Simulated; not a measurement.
# Au6Mg6, r2SCAN: a self-consistent calculation at fixed positions

Program: an electronic-structure code (development build), plane waves with its own PAW datasets. The cell is a slab in vacuum. It was generated, and needn't be a real material.

## Input

Lengths are in Å, energies in eV and positions fractional. Keys for the starting density, mixing and convergence are left out.

```yaml
crystal:
  lattice:
    - [7.447045, 0.0, 0.0]
    - [-0.042881, -3.378056, 0.0]
    - [0.0, 0.0, 24.86725035]
  atoms:
    - { symbol: Au, position: [0.719872, 0.956047, 0.35607473] }
    - { symbol: Au, position: [0.282619, 0.055016, 0.41753285] }
    - { symbol: Au, position: [0.895213, 0.955905, 0.47605633] }
    - { symbol: Au, position: [0.513359, 0.991125, 0.54469816] }
    - { symbol: Au, position: [0.103267, 0.981588, 0.60289151] }
    - { symbol: Au, position: [0.702505, 0.943306, 0.65818497] }
    - { symbol: Mg, position: [0.408144, 0.424574, 0.34181503] }
    - { symbol: Mg, position: [0.021214, 0.561091, 0.38942004] }
    - { symbol: Mg, position: [0.606285, 0.462171, 0.4544357] }
    - { symbol: Mg, position: [0.163601, 0.496418, 0.51331623] }
    - { symbol: Mg, position: [0.816875, 0.535535, 0.58487273] }
    - { symbol: Mg, position: [0.407348, 0.502141, 0.63417701] }
kpoints:
  mp_grid: { grid: [3, 5, 1], shift: [0.0, 0.5, 0.0] }
magnetization:
  spin_polarized: false
scf:
  occupations: { method: fermi_dirac }
  lower_state_search: "off"
hamiltonian:
  pseudopotentials: { kind: paw }
  xc: r2scan
efield:
  axis: 3
  dipole_correction: true
  amplitude: 0.292
basis:
  ecutwfc: 500
```

## Result

- Free energy: -90542.1755 eV per cell, -7545.1813 eV per atom (its zero depends on the PAW datasets)
- Energy extrapolated to zero smearing: -90542.1050 eV per cell
- Valence electrons: 174
- k-points at the start of the run: 8
- Spin: not polarised

Electrons near each atom are the smooth valence density's integral over a sphere (radii in Å: Au 1.40, Mg 1.40). The spheres may overlap, only waves up to 11 Å⁻¹ are summed, and the values aren't ionic charges.

| Atom | Electrons |
|---|---|
| Au 1 | 17.78 |
| Au 2 | 17.94 |
| Au 3 | 17.88 |
| Au 4 | 17.81 |
| Au 5 | 17.83 |
| Au 6 | 17.84 |
| Mg 7 | 8.95 |
| Mg 8 | 8.99 |
| Mg 9 | 8.88 |
| Mg 10 | 8.90 |
| Mg 11 | 9.08 |
| Mg 12 | 8.83 |

Long-wave Fourier components of the smooth valence density, as its integral over the cell times exp(-iG·r), in electrons:

| h k l | d, Å | Re | Im |
|---|---|---|---|
| 0 0 1 | 24.867 | -138 | 1.14 |
| 0 0 2 | 12.434 | 55.0 | -1.19 |
| 0 0 3 | 8.289 | 18.6 | 0.12 |
| 1 0 0 | 7.446 | -6.55 | 13.4 |
| 1 0 1 | 7.133 | -3.42 | -5.42 |
| 1 0 -1 | 7.133 | 5.66 | -6.99 |
| 1 0 2 | 6.388 | 13.4 | -7.43 |
| 1 0 -2 | 6.388 | 4.70 | -7.32 |
| 0 0 4 | 6.217 | -43.4 | 1.16 |
| 1 0 3 | 5.540 | -12.6 | 9.19 |
| 1 0 -3 | 5.540 | -11.9 | 14.2 |
| 0 0 5 | 4.973 | 22.8 | -2.18 |
| 1 0 4 | 4.772 | 1.17 | 5.98 |
| 1 0 -4 | 4.772 | 5.85 | -5.79 |

This state isn't known to be the ground state.
